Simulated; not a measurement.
# BaMg2Li2Si2, PBE: a self-consistent calculation at fixed positions

Program: an electronic-structure code (development build), plane waves with its own PAW datasets. The cell matches entry 8101152 of the Crystallography Open Database, at 0.993 times its volume per atom.

## Input

Lengths are in Å, energies in eV and positions fractional. Keys for the starting density, mixing and convergence are left out.

```yaml
crystal:
  lattice:
    - [2.28347045, 1.31835753, 8.66302202]
    - [-2.28347045, 1.31835753, 8.66302202]
    - [0.0, -2.63672503, 8.66302202]
  atoms:
    - { symbol: Ba, position: [0.0, 0.0, 0.0], spin: 0.1429 }
    - { symbol: Mg, position: [0.86439, 0.86439, 0.86439], spin: 0.1429 }
    - { symbol: Mg, position: [0.13561, 0.13561, 0.13561], spin: 0.1429 }
    - { symbol: Li, position: [0.42941, 0.42941, 0.42941], spin: 0.1429 }
    - { symbol: Li, position: [0.57059, 0.57059, 0.57059], spin: 0.1429 }
    - { symbol: Si, position: [0.7579, 0.7579, 0.7579], spin: 0.1429 }
    - { symbol: Si, position: [0.2421, 0.2421, 0.2421], spin: 0.1429 }
kpoints:
  mp_grid: { grid: [5, 5, 5], shift: [0.5, 0.5, 0.5] }
magnetization:
  spin_polarized: true
scf:
  occupations: { method: fermi_dirac, width: 0.0818 }
hamiltonian:
  pseudopotentials: { kind: paw }
  xc: pbe
basis:
  ecutwfc: 420
total_charge: -1.0
```

## Result

- Free energy: -11474.0810 eV per cell, -1639.1544 eV per atom (its zero depends on the PAW datasets)
- Energy extrapolated to zero smearing: -11474.0539 eV per cell
- Valence electrons: 45
- k-points at the start of the run: 19
- Spin: collinear, with every site's spin moment under 0.01 μB

Electrons near each atom are the smooth valence density's integral over a sphere (radii in Å: Ba 1.40, Mg 1.40, Li 1.40, Si 1.40). The spheres may overlap, only waves up to 11 Å⁻¹ are summed, and the values aren't ionic charges.

| Atom | Electrons |
|---|---|
| Ba 1 | 7.43 |
| Mg 2 | 9.02 |
| Mg 3 | 9.02 |
| Li 4 | 2.87 |
| Li 5 | 2.87 |
| Si 6 | 3.26 |
| Si 7 | 3.26 |

Long-wave Fourier components of the smooth valence density, as its integral over the cell times exp(-iG·r), in electrons:

| h k l | d, Å | Re | Im |
|---|---|---|---|
| 1 1 1 | 8.663 | -9.50 | 0.00 |
| 2 2 2 | 4.332 | 3.53 | 0.00 |
| 0 0 1 | 3.910 | 11.8 | 0.00 |
| 0 1 0 | 3.910 | 11.8 | 0.00 |
| 1 0 0 | 3.910 | 11.8 | 0.00 |
| 1 1 0 | 3.784 | 1.66 | 0.00 |
| 0 1 1 | 3.784 | 1.66 | 0.00 |
| 1 0 1 | 3.784 | 1.66 | 0.00 |
| 1 1 2 | 3.378 | -8.05 | 0.00 |
| 1 2 1 | 3.378 | -8.05 | 0.00 |
| 2 1 1 | 3.378 | -8.05 | 0.00 |
| 1 2 2 | 3.147 | 0.34 | 0.00 |
| 2 1 2 | 3.147 | 0.34 | 0.00 |
| 2 2 1 | 3.147 | 0.34 | 0.00 |

This state isn't known to be the ground state.
